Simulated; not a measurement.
# O3LaMn, a composed functional: a self-consistent calculation at fixed positions

Program: an electronic-structure code (development build), plane waves with its own PAW datasets. The cell is a known structure type with other elements put in, at an estimated volume. It was generated, and needn't be a real material.

## Input

Lengths are in Å, energies in eV and positions fractional. Keys for the starting density, mixing and convergence are left out.

```yaml
crystal:
  lattice:
    - [3.857003, 0.0, 0.0]
    - [0.0, 3.857003, 0.0]
    - [0.0, 0.0, 3.857003]
  atoms:
    - { symbol: O, position: [0.5, 0.5, 0.0] }
    - { symbol: O, position: [0.0, 0.5, 0.5] }
    - { symbol: O, position: [0.5, 0.0, 0.5] }
    - { symbol: La, position: [0.0, 0.0, 0.0] }
    - { symbol: Mn, position: [0.5, 0.5, 0.5], spin: 4.5 }
kpoints:
  mp_grid: { grid: [3, 3, 3], shift: [0, 0, 0] }
magnetization:
  spin_polarized: true
scf:
  occupations: { method: methfessel_paxton, width: 0.2272 }
hamiltonian:
  pseudopotentials: { kind: paw }
  xc: { exchange: pbe, correlation: pbe, exx: { coeff: 0.142 } }
basis:
  ecutwfc: 420
```

## Result

The hybrid ran on the mesh above. Its free energy and density were then corrected to a 5×5×5 mesh, by adding the change that a PBE run showed between the two meshes.

- Free energy: -11858.0620 eV per cell, -2371.6124 eV per atom (its zero depends on the PAW datasets)
- Valence electrons: 44
- Spin: collinear
- Total spin moment of the cell: about 4.1 μB

Electrons near each atom are the smooth valence density's integral over a sphere (radii in Å: O 0.95, La 1.40, Mn 1.40). The spheres may overlap, only waves up to 11 Å⁻¹ are summed, and the values aren't ionic charges. The spin moments are the program's own, from other spheres that don't overlap.

| Atom | Electrons | Spin moment, μB |
|---|---|---|
| O 1 | 5.77 | 0.02 |
| O 2 | 5.77 | 0.02 |
| O 3 | 5.77 | 0.02 |
| La 4 | 8.07 | 0.01 |
| Mn 5 | 15.69 | 3.29 |

Long-wave Fourier components of the smooth valence density, as its integral over the cell times exp(-iG·r), in electrons:

| h k l | d, Å | Re | Im |
|---|---|---|---|
| 0 0 1 | 3.857 | -11.1 | 0.00 |
| 0 1 0 | 3.857 | -11.1 | 0.00 |
| 1 0 0 | 3.857 | -11.1 | 0.00 |
| 0 1 1 | 2.727 | 8.76 | 0.00 |
| 0 1 -1 | 2.727 | 8.76 | 0.00 |
| 1 0 1 | 2.727 | 8.76 | 0.00 |
| 1 0 -1 | 2.727 | 8.77 | 0.00 |
| 1 1 0 | 2.727 | 8.76 | 0.00 |
| 1 -1 0 | 2.727 | 8.76 | 0.00 |
| 1 1 1 | 2.227 | 4.25 | 0.00 |
| 1 1 -1 | 2.227 | 4.25 | 0.00 |
| 1 -1 1 | 2.227 | 4.25 | 0.00 |
| 1 -1 -1 | 2.227 | 4.25 | 0.00 |
| 0 0 2 | 1.929 | 17.1 | 0.00 |

This state isn't known to be the ground state.
